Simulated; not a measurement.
# O3PbTi, PBEsol with spin-orbit coupling: a self-consistent calculation at fixed positions

Program: an electronic-structure code (development build), plane waves with its own PAW datasets. The cell is strained, with displaced atoms. It was generated, and needn't be a real material.

## Input

Lengths are in Å, energies in eV and positions fractional. Keys for the starting density, mixing and convergence are left out.

```yaml
crystal:
  lattice:
    - [3.90305826, -0.04307889, -0.0446032]
    - [-0.04307889, 3.94562399, -0.01723053]
    - [-0.0472413, -0.01824965, 4.18533091]
  atoms:
    - { symbol: O, position: [0.50352442, 0.00442911, 0.60942749] }
    - { symbol: O, position: [0.01412252, 0.49106937, 0.62438997] }
    - { symbol: O, position: [0.51396184, 0.5092493, 0.13534956] }
    - { symbol: Pb, position: [0.01327255, 0.00802464, 0.99703562] }
    - { symbol: Ti, position: [0.50483371, 0.50331237, 0.5199595], spin: 1, spin_axis: [-0.01129, -0.00436, 0.99993] }
kpoints:
  mp_grid: { grid: [5, 5, 4], shift: [0.0, 0.0, 0.5] }
magnetization:
  noncollinear: true
  spin_orbit: true
scf:
  occupations: { method: gaussian, width: 0.0452 }
hamiltonian:
  pseudopotentials: { kind: paw_fr }
  xc: pbesol
basis:
  ecutwfc: 420
```

## Result

- Free energy: -15952.7703 eV per cell, -3190.5541 eV per atom (its zero depends on the PAW datasets)
- Energy extrapolated to zero smearing: -15952.7703 eV per cell
- Valence electrons: 44
- k-points at the start of the run: 100
- Spin: spinor wavefunctions, with every site's spin moment under 0.01 μB

Electrons near each atom are the smooth valence density's integral over a sphere (radii in Å: O 0.95, Pb 1.40, Ti 1.40). The spheres may overlap, only waves up to 11 Å⁻¹ are summed, and the values aren't ionic charges.

| Atom | Electrons |
|---|---|
| O 1 | 5.66 |
| O 2 | 5.67 |
| O 3 | 5.79 |
| Pb 4 | 11.85 |
| Ti 5 | 12.53 |

Long-wave Fourier components of the smooth valence density, as the integral over the cell of the density times exp(-iG·r), in electrons:

| h k l | d, Å | Re | Im |
|---|---|---|---|
| 0 0 1 | 4.184 | -3.43 | 4.32 |
| 0 1 0 | 3.945 | -4.32 | -0.42 |
| 1 0 0 | 3.902 | -4.35 | -0.41 |
| 1 0 -1 | 2.887 | 11.0 | -3.17 |
| 0 1 -1 | 2.884 | 10.5 | -2.28 |
| 0 1 1 | 2.857 | 11.3 | 2.14 |
| 1 0 1 | 2.822 | 11.7 | 2.42 |
| 1 -1 0 | 2.805 | 9.48 | 0.18 |
| 1 1 0 | 2.744 | 9.13 | -1.50 |
| 1 -1 -1 | 2.341 | 8.01 | 6.30 |
| 1 -1 1 | 2.319 | 7.05 | -7.35 |
| 1 1 -1 | 2.318 | 7.99 | 5.79 |
| 1 1 1 | 2.271 | 6.67 | -7.60 |
| 0 0 2 | 2.092 | 9.68 | -10.6 |

This state isn't known to be the ground state.
